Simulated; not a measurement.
# NSnCH3, a composed functional: a self-consistent calculation at fixed positions

Program: an electronic-structure code (development build), plane waves with its own PAW datasets. The system is an isolated atom, molecule or cluster in a periodic box.

## Input

Lengths are in Å, energies in eV and positions fractional. Keys for the starting density, mixing and convergence are left out.

```yaml
crystal:
  lattice:
    - [12.828794, 0.0, 0.0]
    - [0.0, 9.230271, 0.0]
    - [0.0, 0.0, 11.054296]
  atoms:
    - { symbol: "N", position: [0.652039432, 0.503392358, 0.440147632], spin: 0.3333 }
    - { symbol: Sn, position: [0.503721546, 0.470570847, 0.523628501], spin: 0.3333 }
    - { symbol: C, position: [0.384377875, 0.444019342, 0.589377241], spin: 0.3333 }
    - { symbol: H, position: [0.6373381, 0.566661348, 0.369981757] }
    - { symbol: H, position: [0.689160162, 0.569601995, 0.502145821] }
    - { symbol: H, position: [0.310839838, 0.430398005, 0.630018243] }
kpoints:
  mp_grid: { grid: [1, 1, 1], shift: [0.0, 0.0, 0.0] }
magnetization:
  spin_polarized: true
scf:
  occupations: { method: gaussian, width: 0.0165 }
hamiltonian:
  pseudopotentials: { kind: paw }
  xc: { exchange: r2scan, correlation: pbesol }
basis:
  ecutwfc: 500
total_charge: 1
```

## Result

- Free energy: -6722.3252 eV per cell, -1120.3875 eV per atom (its zero depends on the PAW datasets)
- Energy extrapolated to zero smearing: -6722.3252 eV per cell
- Valence electrons: 25
- k-points at the start of the run: 1
- Spin: collinear
- Total spin moment of the cell: about 1.0 μB

Electrons near each atom are the smooth valence density's integral over a sphere (radii in Å: N 1.02, Sn 1.40, C 1.06, H 0.66). The spheres may overlap, only waves up to 11 Å⁻¹ are summed, and the values aren't ionic charges. The spin moments are the program's own, from other spheres that don't overlap.

| Atom | Electrons | Spin moment, μB |
|---|---|---|
| N 1 | 5.16 | 0.01 |
| Sn 2 | 12.64 | 0.02 |
| C 3 | 4.06 | 0.15 |
| H 4 | 1.01 | 0.00 |
| H 5 | 0.92 | 0.00 |
| H 6 | 0.87 | -0.01 |

Long-wave Fourier components of the smooth valence density, as its integral over the cell times exp(-iG·r), in electrons:

| h k l | d, Å | Re | Im |
|---|---|---|---|
| 1 0 0 | 12.829 | -19.8 | 2.33 |
| 0 0 1 | 11.054 | -22.4 | 2.15 |
| 0 1 0 | 9.230 | -23.1 | -3.28 |
| 1 0 1 | 8.374 | 21.8 | -4.66 |
| 1 0 -1 | 8.374 | 14.3 | -0.25 |
| 1 1 0 | 7.492 | 16.7 | 0.58 |
| 1 -1 0 | 7.492 | 20.0 | -5.30 |
| 0 1 1 | 7.085 | 22.2 | 1.03 |
| 0 1 -1 | 7.085 | 19.3 | 4.75 |
| 2 0 0 | 6.414 | 9.27 | -2.01 |
| 1 1 1 | 6.202 | -19.8 | 1.27 |
| 1 1 -1 | 6.202 | -10.9 | -1.70 |
| 1 -1 1 | 6.202 | -20.4 | 7.55 |
| 1 -1 -1 | 6.202 | -15.7 | 2.66 |

This state isn't known to be the ground state.
